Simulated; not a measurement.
# O6TiRb2Fe, r2SCAN +U: a self-consistent calculation at fixed positions

Program: an electronic-structure code (development build), plane waves with its own PAW datasets. The cell is a known structure type with other elements put in, then strained and with its atoms displaced. It was generated, and needn't be a real material.

## Input

Lengths are in Å, energies in eV and positions fractional. Keys for the starting density, mixing and convergence are left out.

```yaml
crystal:
  lattice:
    - [-0.170964, 4.170315, 4.184319]
    - [3.913102, -0.062543, 4.075898]
    - [3.93836, 4.087152, -0.087801]
  atoms:
    - { symbol: O, position: [0.784679, 0.221293, 0.215749], spin: 0.0 }
    - { symbol: O, position: [0.229431, 0.773924, 0.202366], spin: 0.0 }
    - { symbol: O, position: [0.24087, 0.793937, 0.754046], spin: 0.0 }
    - { symbol: O, position: [0.775428, 0.224244, 0.770888], spin: 0.0 }
    - { symbol: O, position: [0.222681, 0.214939, 0.781735], spin: 0.0 }
    - { symbol: O, position: [0.784214, 0.784477, 0.209104], spin: 0.0 }
    - { symbol: Ti, position: [0.988602, 0.011832, 0.994217], spin: 1.0 }
    - { symbol: Rb, position: [0.256709, 0.254579, 0.247373], spin: 0.0 }
    - { symbol: Rb, position: [0.766652, 0.748077, 0.743856], spin: 0.0 }
    - { symbol: Fe, position: [0.495995, 0.497575, 0.499113], spin: -4.0 }
kpoints:
  mp_grid: { grid: [4, 4, 4], shift: [0.0, 0.5, 0.5] }
magnetization:
  spin_polarized: true
scf:
  occupations: { method: fermi_dirac }
hamiltonian:
  pseudopotentials: { kind: paw }
  xc: r2scan
  hubbard:
    projectors: all-electron-ortho-atomic
    sites:
      - { species: Fe, l: d, u: 3.83, j: 0.45 }
      - { species: Ti, l: d, u: 5.98, j: 0.44 }
    double_counting: amf
basis:
  ecutwfc: 500
```

## Result

- Free energy: -16957.7120 eV per cell, -1695.7712 eV per atom (its zero depends on the PAW datasets)
- Energy extrapolated to zero smearing: -16957.6500 eV per cell
- Valence electrons: 82
- k-points at the start of the run: 32
- Spin: collinear
- Total spin moment of the cell: about -4.0 μB

Electrons near each atom are the smooth valence density's integral over a sphere (radii in Å: O 0.95, Ti 1.40, Rb 1.40, Fe 1.40). The spheres may overlap, only waves up to 11 Å⁻¹ are summed, and the values aren't ionic charges. The spin moments are the program's own, from other spheres that don't overlap.

| Atom | Electrons | Spin moment, μB |
|---|---|---|
| O 1 | 5.67 | -0.45 |
| O 2 | 5.53 | -0.71 |
| O 3 | 5.56 | -0.66 |
| O 4 | 5.60 | -0.53 |
| O 5 | 5.57 | -0.63 |
| O 6 | 5.59 | -0.58 |
| Ti 7 | 13.67 | 0.10 |
| Rb 8 | 7.53 | 0.00 |
| Rb 9 | 7.53 | -0.01 |
| Fe 10 | 14.79 | -0.09 |

Long-wave Fourier components of the smooth valence density, as its integral over the cell times exp(-iG·r), in electrons:

| h k l | d, Å | Re | Im |
|---|---|---|---|
| 1 0 0 | 4.891 | 1.42 | 0.20 |
| 0 0 1 | 4.759 | 1.79 | 0.64 |
| 0 1 0 | 4.720 | 2.08 | -1.06 |
| 1 1 1 | 4.622 | 2.31 | -0.17 |
| 1 1 0 | 4.170 | 21.3 | 0.21 |
| 1 0 1 | 4.158 | 21.2 | 1.44 |
| 0 1 1 | 4.006 | 20.9 | 0.49 |
| 1 0 -1 | 2.961 | 18.8 | 0.69 |
| 2 1 1 | 2.950 | 18.6 | -0.86 |
| 0 1 -1 | 2.939 | 18.9 | -1.36 |
| 1 -1 0 | 2.937 | 18.4 | 0.88 |
| 1 1 2 | 2.835 | 18.1 | -0.59 |
| 1 2 1 | 2.822 | 18.2 | 1.12 |
| 2 1 0 | 2.550 | -7.27 | -0.06 |

This state isn't known to be the ground state.
